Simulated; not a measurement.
# Sr2Cu3S2O2, r2SCAN: a self-consistent calculation at fixed positions

Program: an electronic-structure code (development build), plane waves with its own PAW datasets. The cell is strained, with displaced atoms. It was generated, and needn't be a real material.

## Input

Lengths are in Å, energies in eV and positions fractional. Keys for the starting density, mixing and convergence are left out.

```yaml
crystal:
  lattice:
    - [0.026266, 3.949367, -0.03748]
    - [3.962917, 0.026266, -0.005409]
    - [2.00716, 2.074906, -9.312112]
  atoms:
    - { symbol: Sr, position: [0.608313, 0.575296, 0.83376] }
    - { symbol: Sr, position: [0.384353, 0.425337, 0.173573] }
    - { symbol: Cu, position: [0.00379, 0.033262, 0.998646] }
    - { symbol: S, position: [0.232203, 0.149721, 0.677378] }
    - { symbol: S, position: [0.830207, 0.803395, 0.36298] }
    - { symbol: Cu, position: [0.238544, 0.726439, 0.491134] }
    - { symbol: Cu, position: [0.78449, 0.249209, 0.509606] }
    - { symbol: O, position: [0.983731, 0.537524, 0.003632] }
    - { symbol: O, position: [0.474015, 0.011548, 0.01283] }
kpoints:
  mp_grid: { grid: [5, 5, 2], shift: [0.5, 0.0, 0.5] }
magnetization:
  spin_polarized: false
scf:
  occupations: { method: gaussian, width: 0.0693 }
  lower_state_search: "off"
hamiltonian:
  pseudopotentials: { kind: paw }
  xc: r2scan
basis:
  ecutwfc: 500
```

## Result

- Free energy: -29960.7184 eV per cell, -3328.9687 eV per atom (its zero depends on the PAW datasets)
- Energy extrapolated to zero smearing: -29960.7133 eV per cell
- Valence electrons: 101
- k-points at the start of the run: 25
- Spin: not polarised

Electrons near each atom are the smooth valence density's integral over a sphere (radii in Å: Sr 1.40, Cu 1.40, S 1.32, O 0.95). The spheres may overlap, only waves up to 11 Å⁻¹ are summed, and the values aren't ionic charges.

| Atom | Electrons |
|---|---|
| Sr 1 | 8.14 |
| Sr 2 | 8.14 |
| Cu 3 | 19.01 |
| S 4 | 5.38 |
| S 5 | 5.49 |
| Cu 6 | 18.59 |
| Cu 7 | 18.55 |
| O 8 | 5.73 |
| O 9 | 5.74 |

Long-wave Fourier components of the smooth valence density, as its integral over the cell times exp(-iG·r), in electrons:

| h k l | d, Å | Re | Im |
|---|---|---|---|
| 0 0 1 | 9.289 | -4.01 | 0.24 |
| 0 0 2 | 4.645 | 50.3 | 0.20 |
| 0 1 1 | 3.877 | 13.6 | -1.98 |
| 1 0 1 | 3.877 | 2.71 | -1.28 |
| 0 1 0 | 3.873 | 6.14 | -2.13 |
| 1 0 0 | 3.848 | 13.7 | -1.73 |
| 1 0 2 | 3.358 | 15.9 | 2.37 |
| 0 1 2 | 3.342 | 3.94 | -2.50 |
| 0 1 -1 | 3.334 | 8.91 | -3.85 |
| 1 0 -1 | 3.301 | 8.63 | -0.33 |
| 0 0 3 | 3.096 | -9.82 | -2.31 |
| 1 1 1 | 2.816 | -9.12 | -3.40 |
| 1 -1 0 | 2.779 | -9.85 | 2.96 |
| 1 0 3 | 2.732 | 13.4 | -0.18 |

This state isn't known to be the ground state.
